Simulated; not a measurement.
# Mn4N4, r2SCAN +U with spin-orbit coupling: a self-consistent calculation at fixed positions

Program: an electronic-structure code (development build), plane waves with its own PAW datasets. The cell is a known structure type with other elements put in, at an estimated volume. It was generated, and needn't be a real material.

## Input

Lengths are in Å, energies in eV and positions fractional. Keys for the starting density, mixing and convergence are left out.

```yaml
crystal:
  lattice:
    - [1.520437, 2.633474, 4.946426]
    - [-1.520437, 2.633474, 0.0]
    - [1.520437, 2.633474, -4.946426]
  atoms:
    - { symbol: Mn, position: [0.333335, 0.66666, 0.333335], spin: 4.5, spin_axis: [0.26186, 0.45355, -0.8519] }
    - { symbol: Mn, position: [0.833335, 0.66666, 0.833335], spin: -4.5, spin_axis: [0.26186, 0.45355, -0.8519] }
    - { symbol: Mn, position: [0.41667, 0.33333, 0.91667], spin: 4.5, spin_axis: [0.26186, 0.45355, -0.8519] }
    - { symbol: Mn, position: [0.91667, 0.33333, 0.41667], spin: -4.5, spin_axis: [0.26186, 0.45355, -0.8519] }
    - { symbol: "N", position: [0.020835, 0.66666, 0.645835] }
    - { symbol: "N", position: [0.520835, 0.66666, 0.145835] }
    - { symbol: "N", position: [0.10417, 0.33333, 0.22917] }
    - { symbol: "N", position: [0.60417, 0.33333, 0.72917] }
kpoints:
  mp_grid: { grid: [4, 7, 4], shift: [0.5, 0.5, 0.5] }
magnetization:
  noncollinear: true
  spin_orbit: true
scf:
  occupations: { method: cold, width: 0.0306 }
hamiltonian:
  pseudopotentials: { kind: paw_fr }
  xc: r2scan
  hubbard:
    projectors: all-electron-ortho-atomic
    sites: [{ species: Mn, l: d, u_eff: 1.29 }]
basis:
  ecutwfc: 500
```

## Result

- Free energy: -17149.6238 eV per cell, -2143.7030 eV per atom (its zero depends on the PAW datasets)
- Energy extrapolated to zero smearing: -17149.6239 eV per cell
- Valence electrons: 80
- k-points at the start of the run: 56
- Spin: spinor wavefunctions
- Total spin moment of the cell: about (0.0, 0.0, 0.0) μB

Electrons near each atom are the smooth valence density's integral over a sphere (radii in Å: Mn 1.40, N 1.02). The spheres may overlap, only waves up to 11 Å⁻¹ are summed, and the values aren't ionic charges. The spin moments are the program's own, under a smooth weight round each atom that overlaps its neighbours', so an atom can show some of a neighbour's spin and they needn't add up to the total.

| Atom | Electrons | Spin moment (x, y, z), μB |
|---|---|---|
| Mn 1 | 15.74 | 0.78, 1.35, -2.54 |
| Mn 2 | 15.74 | -0.78, -1.35, 2.54 |
| Mn 3 | 15.74 | 0.78, 1.36, -2.55 |
| Mn 4 | 15.74 | -0.78, -1.36, 2.55 |
| N 5 | 5.23 | -0.07, -0.12, 0.23 |
| N 6 | 5.23 | 0.07, 0.12, -0.23 |
| N 7 | 5.24 | 0.00, 0.00, 0.00 |
| N 8 | 5.24 | 0.00, 0.00, 0.00 |

Eigenvalues of the Hubbard occupation matrices (spin and orbital together):

- Mn 1 3d: 0.12 0.15 0.25 0.26 0.28 0.76 0.78 0.87 0.97 0.97
- Mn 2 3d: 0.12 0.15 0.25 0.26 0.28 0.76 0.78 0.87 0.97 0.97
- Mn 3 3d: 0.12 0.14 0.24 0.25 0.30 0.78 0.79 0.84 0.96 0.97
- Mn 4 3d: 0.12 0.14 0.24 0.25 0.30 0.78 0.79 0.84 0.96 0.97

Long-wave Fourier components of the smooth valence density, as the integral over the cell of the density times exp(-iG·r), in electrons:

| h k l | d, Å | Re | Im |
|---|---|---|---|
| 0 1 0 | 2.634 | -25.2 | -0.04 |
| 1 0 1 | 2.634 | -25.2 | 0.00 |
| 1 1 1 | 2.634 | -25.2 | 0.04 |
| 2 0 -2 | 2.473 | 36.3 | 11.6 |
| 0 0 2 | 2.325 | -6.54 | 23.3 |
| 1 1 -1 | 2.325 | 6.60 | 23.3 |
| 1 -1 -1 | 2.325 | -6.59 | -23.3 |
| 2 0 0 | 2.325 | 6.50 | 23.3 |
| 0 1 2 | 2.325 | 6.60 | -23.3 |
| 2 1 0 | 2.325 | -6.59 | -23.3 |
| 1 0 -3 | 1.803 | -13.5 | -3.40 |
| 2 1 -2 | 1.803 | -13.5 | -3.44 |
| 2 -1 -2 | 1.803 | -13.4 | -3.37 |
| 3 0 -1 | 1.803 | -13.4 | -3.30 |

This state isn't known to be the ground state.
